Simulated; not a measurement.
# O6Tl6F2C2, PBE: a self-consistent calculation at fixed positions

Program: an electronic-structure code (development build), plane waves with its own PAW datasets. The cell is a slab in vacuum. It was generated, and needn't be a real material.

## Input

Lengths are in Å, energies in eV and positions fractional. Keys for the starting density, mixing and convergence are left out.

```yaml
crystal:
  lattice:
    - [7.63521, 0.0, 0.0]
    - [3.99927, 8.869503, 0.0]
    - [0.0, 0.0, 11.563436]
  atoms:
    - { symbol: O, position: [0.695834, 0.524977, 0.013919] }
    - { symbol: O, position: [0.208094, 0.735412, 0.210624] }
    - { symbol: O, position: [0.709743, 0.347657, 0.135123] }
    - { symbol: O, position: [0.140944, 0.936049, 0.077359] }
    - { symbol: O, position: [0.939349, 0.419041, 0.094716] }
    - { symbol: O, position: [0.893979, 0.860821, 0.118045] }
    - { symbol: Tl, position: [0.086125, 0.196607, 0.240177] }
    - { symbol: Tl, position: [0.514785, 0.53863, 0.354432] }
    - { symbol: Tl, position: [0.638713, 0.117631, 0.299501] }
    - { symbol: Tl, position: [0.973367, 0.627484, 0.29931] }
    - { symbol: F, position: [0.426246, 0.145928, 0.105192] }
    - { symbol: F, position: [0.303039, 0.373659, 0.302235] }
    - { symbol: C, position: [0.764665, 0.43213, 0.07747] }
    - { symbol: C, position: [0.069015, 0.836982, 0.137093] }
    - { symbol: Tl, position: [0.357453, 0.434165, 0.072267] }
    - { symbol: Tl, position: [0.496839, 0.833503, 0.131555] }
kpoints:
  mp_grid: { grid: [3, 2, 1], shift: [0.0, 0.5, 0.0] }
magnetization:
  spin_polarized: false
scf:
  occupations: { method: fermi_dirac }
  lower_state_search: "off"
hamiltonian:
  pseudopotentials: { kind: paw }
  xc: pbe
basis:
  ecutwfc: 420
```

## Result

- Free energy: -74183.2308 eV per cell, -4636.4519 eV per atom (its zero depends on the PAW datasets)
- Energy extrapolated to zero smearing: -74183.2062 eV per cell
- Valence electrons: 136
- k-points at the start of the run: 3
- Spin: not polarised

Electrons near each atom are the smooth valence density's integral over a sphere (radii in Å: O 0.95, Tl 1.40, F 0.96, C 1.06). The spheres may overlap, only waves up to 11 Å⁻¹ are summed, and the values aren't ionic charges.

| Atom | Electrons |
|---|---|
| O 1 | 6.20 |
| O 2 | 5.73 |
| O 3 | 5.96 |
| O 4 | 5.64 |
| O 5 | 5.88 |
| O 6 | 5.85 |
| Tl 7 | 11.10 |
| Tl 8 | 11.07 |
| Tl 9 | 11.07 |
| Tl 10 | 11.11 |
| F 11 | 6.60 |
| F 12 | 6.61 |
| C 13 | 6.89 |
| C 14 | 5.07 |
| Tl 15 | 11.12 |
| Tl 16 | 11.09 |

Long-wave Fourier components of the smooth valence density, as its integral over the cell times exp(-iG·r), in electrons:

| h k l | d, Å | Re | Im |
|---|---|---|---|
| 0 0 1 | 11.563 | 40.6 | -96.0 |
| 0 1 0 | 8.870 | -19.6 | -5.33 |
| 1 1 0 | 7.065 | 5.39 | 4.76 |
| 0 1 1 | 7.038 | -4.93 | 8.46 |
| 0 1 -1 | 7.038 | 4.36 | -8.13 |
| 1 0 0 | 6.960 | -8.84 | -4.15 |
| 1 1 1 | 6.029 | 9.66 | -11.2 |
| 1 1 -1 | 6.029 | -6.49 | -9.09 |
| 1 0 1 | 5.963 | -6.51 | 0.20 |
| 1 0 -1 | 5.963 | 4.93 | -3.92 |
| 0 0 2 | 5.782 | -21.4 | -30.6 |
| 0 1 2 | 4.843 | -4.58 | -8.40 |
| 0 1 -2 | 4.843 | -10.1 | 15.5 |
| 1 2 0 | 4.722 | -4.89 | 8.58 |

This state isn't known to be the ground state.
